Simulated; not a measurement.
# SnH6K2O6, a composed functional: a self-consistent calculation at fixed positions

Program: an electronic-structure code (development build), plane waves with its own PAW datasets. The cell is strained, with displaced atoms. It was generated, and needn't be a real material.

## Input

Lengths are in Å, energies in eV and positions fractional. Keys for the starting density, mixing and convergence are left out.

```yaml
crystal:
  lattice:
    - [3.290004, 1.882284, 4.285531]
    - [-3.272942, 1.898395, 4.265343]
    - [0.022483, -3.771994, 4.271593]
  atoms:
    - { symbol: Sn, position: [0.002656, 0.006319, 0.995675] }
    - { symbol: H, position: [0.261075, 0.353669, 0.803429] }
    - { symbol: H, position: [0.787001, 0.247599, 0.358629] }
    - { symbol: H, position: [0.383662, 0.786291, 0.229925] }
    - { symbol: H, position: [0.779513, 0.627799, 0.211267] }
    - { symbol: H, position: [0.214419, 0.730857, 0.650474] }
    - { symbol: H, position: [0.643697, 0.199627, 0.757377] }
    - { symbol: K, position: [0.285251, 0.282161, 0.304232] }
    - { symbol: K, position: [0.704253, 0.706859, 0.729761] }
    - { symbol: O, position: [0.31695, 0.174579, 0.790567] }
    - { symbol: O, position: [0.789645, 0.299959, 0.155448] }
    - { symbol: O, position: [0.189226, 0.795911, 0.28952] }
    - { symbol: O, position: [0.712807, 0.832129, 0.201646] }
    - { symbol: O, position: [0.190278, 0.701078, 0.822129] }
    - { symbol: O, position: [0.8378, 0.187736, 0.710073] }
kpoints:
  mp_grid: { grid: [4, 4, 4], shift: [0.0, 0.0, 0.0] }
magnetization:
  spin_polarized: false
scf:
  occupations: { method: tetrahedron }
  lower_state_search: "off"
hamiltonian:
  pseudopotentials: { kind: paw }
  xc: { exchange: b88, correlation: none }
basis:
  ecutwfc: 420
```

## Result

- Free energy: -12474.8241 eV per cell, -831.6549 eV per atom (its zero depends on the PAW datasets)
- Valence electrons: 74
- k-points at the start of the run: 36
- Spin: not polarised

Electrons near each atom are the smooth valence density's integral over a sphere (radii in Å: Sn 1.40, H 0.66, K 1.40, O 0.95). The spheres may overlap, only waves up to 11 Å⁻¹ are summed, and the values aren't ionic charges.

| Atom | Electrons |
|---|---|
| Sn 1 | 12.84 |
| H 2 | 1.04 |
| H 3 | 0.80 |
| H 4 | 0.92 |
| H 5 | 0.82 |
| H 6 | 1.25 |
| H 7 | 0.91 |
| K 8 | 7.86 |
| K 9 | 7.86 |
| O 10 | 5.85 |
| O 11 | 5.78 |
| O 12 | 5.80 |
| O 13 | 5.78 |
| O 14 | 5.94 |
| O 15 | 5.85 |

Long-wave Fourier components of the smooth valence density, as its integral over the cell times exp(-iG·r), in electrons:

| h k l | d, Å | Re | Im |
|---|---|---|---|
| 1 0 0 | 5.194 | 11.8 | -0.17 |
| 0 1 0 | 5.192 | 12.7 | -0.45 |
| 0 0 1 | 5.177 | 13.3 | 1.14 |
| 1 1 1 | 4.274 | 11.9 | -0.52 |
| 1 0 1 | 4.266 | 8.42 | 2.41 |
| 1 1 0 | 4.247 | 8.34 | 0.18 |
| 0 1 1 | 4.233 | 8.41 | 0.59 |
| 1 -1 0 | 3.281 | 8.60 | 0.03 |
| 0 1 -1 | 3.279 | 8.28 | 0.34 |
| 1 0 -1 | 3.265 | 9.31 | 1.61 |
| 2 1 1 | 2.797 | 4.57 | 3.72 |
| 1 1 2 | 2.788 | 4.64 | -2.77 |
| 1 2 1 | 2.787 | 4.54 | -0.58 |
| 1 -1 1 | 2.780 | 4.73 | 0.24 |

This state isn't known to be the ground state.
